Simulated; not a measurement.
# KCrF6Cs2, PBE +U: a self-consistent calculation at fixed positions

Program: an electronic-structure code (development build), plane waves with its own PAW datasets. The cell matches entry 1532263 of the Crystallography Open Database, at 1.003 times its volume per atom.

## Input

Lengths are in Å, energies in eV and positions fractional. Keys for the starting density, mixing and convergence are left out.

```yaml
crystal:
  lattice:
    - [0.0, 4.50702388, 4.50702388]
    - [4.50702388, 0.0, 4.50702388]
    - [4.50702388, 4.50702388, 0.0]
  atoms:
    - { symbol: K, position: [0.5, 0.5, 0.5] }
    - { symbol: Cr, position: [0.0, 0.0, 0.0] }
    - { symbol: F, position: [0.785, 0.215, 0.215] }
    - { symbol: F, position: [0.215, 0.785, 0.215] }
    - { symbol: F, position: [0.215, 0.785, 0.785] }
    - { symbol: F, position: [0.785, 0.215, 0.785] }
    - { symbol: F, position: [0.215, 0.215, 0.785] }
    - { symbol: F, position: [0.785, 0.785, 0.215] }
    - { symbol: Cs, position: [0.25, 0.25, 0.25] }
    - { symbol: Cs, position: [0.75, 0.75, 0.75] }
kpoints:
  mp_grid: { grid: [4, 4, 4], shift: [0.0, 0.0, 0.0] }
magnetization:
  spin_polarized: true
scf:
  occupations: { method: tetrahedron }
hamiltonian:
  pseudopotentials: { kind: paw }
  xc: pbe
  hubbard: { projectors: atomic, sites: [{ species: Cr, l: d, u_eff: 1.03 }] }
basis:
  ecutwfc: 420
```

## Result

- Free energy: -21118.1833 eV per cell, -2111.8183 eV per atom (its zero depends on the PAW datasets)
- Valence electrons: 83
- k-points at the start of the run: 8
- Spin: collinear
- Total spin moment of the cell: about 3.0 μB

Electrons near each atom are the smooth valence density's integral over a sphere (radii in Å: K 1.40, Cr 1.40, F 0.96, Cs 1.40). The spheres may overlap, only waves up to 11 Å⁻¹ are summed, and the values aren't ionic charges. The spin moments are the program's own, from other spheres that don't overlap.

| Atom | Electrons | Spin moment, μB |
|---|---|---|
| K 1 | 7.90 | 0.00 |
| Cr 2 | 14.08 | 2.40 |
| F 3 | 6.71 | 0.01 |
| F 4 | 6.71 | 0.01 |
| F 5 | 6.71 | 0.01 |
| F 6 | 6.71 | 0.01 |
| F 7 | 6.71 | 0.01 |
| F 8 | 6.71 | 0.01 |
| Cs 9 | 6.70 | 0.00 |
| Cs 10 | 6.70 | 0.00 |

Eigenvalues of the Hubbard occupation matrices (spin up; spin down):

- Cr 2 3d: 0.41 0.41 0.98 0.98 0.98; 0.18 0.18 0.18 0.35 0.35

Long-wave Fourier components of the smooth valence density, as its integral over the cell times exp(-iG·r), in electrons:

| h k l | d, Å | Re | Im |
|---|---|---|---|
| 0 0 1 | 5.204 | 13.2 | 0.00 |
| 0 1 0 | 5.204 | 13.2 | 0.00 |
| 1 0 0 | 5.204 | 13.2 | 0.00 |
| 1 1 1 | 5.204 | 13.2 | 0.00 |
| 0 1 1 | 4.507 | 21.2 | 0.00 |
| 1 0 1 | 4.507 | 21.2 | 0.00 |
| 1 1 0 | 4.507 | 21.2 | 0.00 |
| 0 1 -1 | 3.187 | 12.4 | 0.00 |
| 1 0 -1 | 3.187 | 12.4 | 0.00 |
| 1 1 2 | 3.187 | 12.4 | 0.00 |
| 1 2 1 | 3.187 | 12.4 | 0.00 |
| 1 -1 0 | 3.187 | 12.4 | 0.00 |
| 2 1 1 | 3.187 | 12.4 | 0.00 |
| 0 1 2 | 2.718 | 2.17 | 0.00 |

This state isn't known to be the ground state.
